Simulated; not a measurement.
# Tb2As2, r2SCAN: a self-consistent calculation at fixed positions

Program: an electronic-structure code (development build), plane waves with its own PAW datasets. The cell matches entry 1008992 of the Crystallography Open Database, at 1.035 times its volume per atom.

## Input

Lengths are in Å, energies in eV and positions fractional. Keys for the starting density, mixing and convergence are left out.

```yaml
crystal:
  lattice:
    - [2.94549407, 5.89098814, 2.94549407]
    - [2.94549407, 0.0, 2.94549407]
    - [-2.94549407, 0.0, 2.94549407]
  atoms:
    - { symbol: Tb, position: [0.0, 0.5, 0.5], spin: 6.0 }
    - { symbol: Tb, position: [0.5, 0.5, 0.0], spin: -6.0 }
    - { symbol: As, position: [0.0, 0.0, 0.0] }
    - { symbol: As, position: [0.5, 0.0, 0.5] }
kpoints:
  mp_grid: { grid: [3, 5, 4], shift: [0.5, 0.5, 0.5] }
magnetization:
  spin_polarized: true
scf:
  occupations: { method: fermi_dirac, width: 0.013 }
hamiltonian:
  pseudopotentials: { kind: paw }
  xc: r2scan
basis:
  ecutwfc: 500
```

## Result

- Free energy: -29650.1801 eV per cell, -7412.5450 eV per atom (its zero depends on the PAW datasets)
- Energy extrapolated to zero smearing: -29650.1801 eV per cell
- Valence electrons: 68
- k-points at the start of the run: 16
- Spin: collinear
- Total spin moment of the cell: about 0.0 μB

Electrons near each atom are the smooth valence density's integral over a sphere (radii in Å: Tb 1.40, As 1.40). The spheres may overlap, only waves up to 11 Å⁻¹ are summed, and the values aren't ionic charges. The spin moments are the program's own, from other spheres that don't overlap.

| Atom | Electrons | Spin moment, μB |
|---|---|---|
| Tb 1 | 16.65 | 5.96 |
| Tb 2 | 16.65 | -5.96 |
| As 3 | 14.28 | -0.02 |
| As 4 | 14.28 | 0.02 |

Long-wave Fourier components of the smooth valence density, as its integral over the cell times exp(-iG·r), in electrons:

| h k l | d, Å | Re | Im |
|---|---|---|---|
| 2 1 0 | 3.401 | -3.11 | 0.00 |
| 0 1 0 | 3.401 | -3.11 | 0.00 |
| 1 0 1 | 3.401 | -3.11 | 0.00 |
| 1 0 -1 | 3.401 | -3.11 | 0.00 |
| 1 1 1 | 2.946 | 42.6 | 0.00 |
| 1 1 -1 | 2.946 | 42.6 | 0.00 |
| 2 0 0 | 2.946 | 42.6 | 0.00 |
| 0 0 2 | 2.083 | 30.9 | 0.00 |
| 1 -1 1 | 2.083 | 30.9 | 0.00 |
| 1 -1 -1 | 2.083 | 30.9 | 0.00 |
| 2 2 0 | 2.083 | 30.9 | 0.00 |
| 3 1 1 | 2.083 | 30.9 | 0.00 |
| 3 1 -1 | 2.083 | 30.9 | 0.00 |
| 0 1 -2 | 1.776 | -0.42 | 0.00 |

This state isn't known to be the ground state. An open f shell has many self-consistent states, and a run often ends in a higher one.
